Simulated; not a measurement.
# Bi2In2, a composed functional: a self-consistent calculation at fixed positions

Program: an electronic-structure code (development build), plane waves with its own PAW datasets. The cell is strained, with displaced atoms. It was generated, and needn't be a real material.

## Input

Lengths are in Å, energies in eV and positions fractional. Keys for the starting density, mixing and convergence are left out.

```yaml
crystal:
  lattice:
    - [4.998179, 0.010209, -0.034427]
    - [0.010209, 4.912949, 0.061737]
    - [-0.032818, 0.05885, 4.621356]
  atoms:
    - { symbol: Bi, position: [0.007613, 0.551709, 0.379143] }
    - { symbol: Bi, position: [0.500252, 0.971623, 0.61714] }
    - { symbol: In, position: [0.960624, 0.020476, 0.008306] }
    - { symbol: In, position: [0.49263, 0.487699, 0.00379] }
kpoints:
  mp_grid: { grid: [4, 4, 4], shift: [0.5, 0.5, 0.5] }
magnetization:
  spin_polarized: false
scf:
  occupations: { method: methfessel_paxton, width: 0.0122 }
  lower_state_search: "off"
hamiltonian:
  pseudopotentials: { kind: paw }
  xc:
    exchange: { pbe: { weight: 1.0, kappa: 0.666, mu: 0.1686 } }
    correlation: pbesol
basis:
  ecutwfc: 420
```

## Result

- Free energy: -35764.7626 eV per cell, -8941.1906 eV per atom (its zero depends on the PAW datasets)
- Energy extrapolated to zero smearing: -35764.7626 eV per cell
- Valence electrons: 56
- k-points at the start of the run: 32
- Spin: not polarised

Electrons near each atom are the smooth valence density's integral over a sphere (radii in Å: Bi 1.40, In 1.40). The spheres may overlap, only waves up to 11 Å⁻¹ are summed, and the values aren't ionic charges.

| Atom | Electrons |
|---|---|
| Bi 1 | 12.88 |
| Bi 2 | 12.87 |
| In 3 | 11.46 |
| In 4 | 11.44 |

Long-wave Fourier components of the smooth valence density, as its integral over the cell times exp(-iG·r), in electrons:

| h k l | d, Å | Re | Im |
|---|---|---|---|
| 1 0 0 | 4.998 | -0.32 | 1.52 |
| 0 1 0 | 4.912 | 0.36 | 3.58 |
| 0 0 1 | 4.620 | 3.71 | -0.95 |
| 1 1 0 | 3.511 | -0.67 | 3.80 |
| 1 -1 0 | 3.495 | -1.40 | 2.00 |
| 1 0 -1 | 3.417 | 0.11 | 14.4 |
| 0 1 1 | 3.409 | 0.40 | 6.60 |
| 1 0 1 | 3.369 | -0.32 | -10.3 |
| 0 1 -1 | 3.323 | -1.23 | -16.1 |
| 1 -1 -1 | 2.826 | 26.4 | 3.39 |
| 1 1 1 | 2.806 | 27.1 | 0.06 |
| 1 1 -1 | 2.784 | 21.4 | 1.42 |
| 1 -1 1 | 2.751 | 21.5 | 2.31 |
| 2 0 0 | 2.499 | 24.3 | 2.95 |

This state isn't known to be the ground state.
